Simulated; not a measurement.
# Ta2As2, r2SCAN: a self-consistent calculation at fixed positions

Program: an electronic-structure code (development build), plane waves with its own PAW datasets. The cell is a known structure type with other elements put in, at an estimated volume. It was generated, and needn't be a real material.

## Input

Lengths are in Å, energies in eV and positions fractional. Keys for the starting density, mixing and convergence are left out.

```yaml
crystal:
  lattice:
    - [0.0, 3.454442, 0.0]
    - [3.454442, 0.0, 0.0]
    - [1.727221, 1.727221, -5.907822]
  atoms:
    - { symbol: Ta, position: [0.0, 0.0, 0.0] }
    - { symbol: Ta, position: [0.75, 0.25, 0.5] }
    - { symbol: As, position: [0.5, 0.5, 0.0] }
    - { symbol: As, position: [0.25, 0.75, 0.5] }
kpoints:
  mp_grid: { grid: [5, 5, 3], shift: [0.5, 0.5, 0.5] }
magnetization:
  spin_polarized: false
scf:
  occupations: { method: fermi_dirac, width: 0.035 }
  lower_state_search: "off"
hamiltonian:
  pseudopotentials: { kind: paw }
  xc: r2scan
basis:
  ecutwfc: 500
```

## Result

- Free energy: -29616.6606 eV per cell, -7404.1652 eV per atom (its zero depends on the PAW datasets)
- Energy extrapolated to zero smearing: -29616.6515 eV per cell
- Valence electrons: 56
- k-points at the start of the run: 24
- Spin: not polarised

Electrons near each atom are the smooth valence density's integral over a sphere (radii in Å: Ta 1.40, As 1.40). The spheres may overlap, only waves up to 11 Å⁻¹ are summed, and the values aren't ionic charges.

| Atom | Electrons |
|---|---|
| Ta 1 | 11.39 |
| Ta 2 | 11.39 |
| As 3 | 14.68 |
| As 4 | 14.68 |

Long-wave Fourier components of the smooth valence density, as its integral over the cell times exp(-iG·r), in electrons:

| h k l | d, Å | Re | Im |
|---|---|---|---|
| 0 1 0 | 3.316 | -3.36 | 3.36 |
| 0 1 1 | 3.316 | -3.37 | -3.37 |
| 1 0 0 | 3.316 | -3.36 | -3.36 |
| 1 0 1 | 3.316 | -3.37 | 3.37 |
| 0 0 2 | 2.954 | 32.8 | 0.00 |
| 0 1 2 | 2.597 | -3.70 | 3.70 |
| 0 1 -1 | 2.597 | -3.70 | -3.70 |
| 1 0 2 | 2.597 | -3.70 | -3.70 |
| 1 0 -1 | 2.597 | -3.70 | 3.70 |
| 1 1 0 | 2.257 | 24.7 | 0.00 |
| 1 1 2 | 2.257 | 24.7 | 0.00 |
| 1 -1 1 | 2.257 | 24.7 | 0.00 |
| 1 -1 -1 | 2.257 | 24.7 | 0.00 |
| 0 1 3 | 1.950 | -3.74 | -3.74 |

This state isn't known to be the ground state.
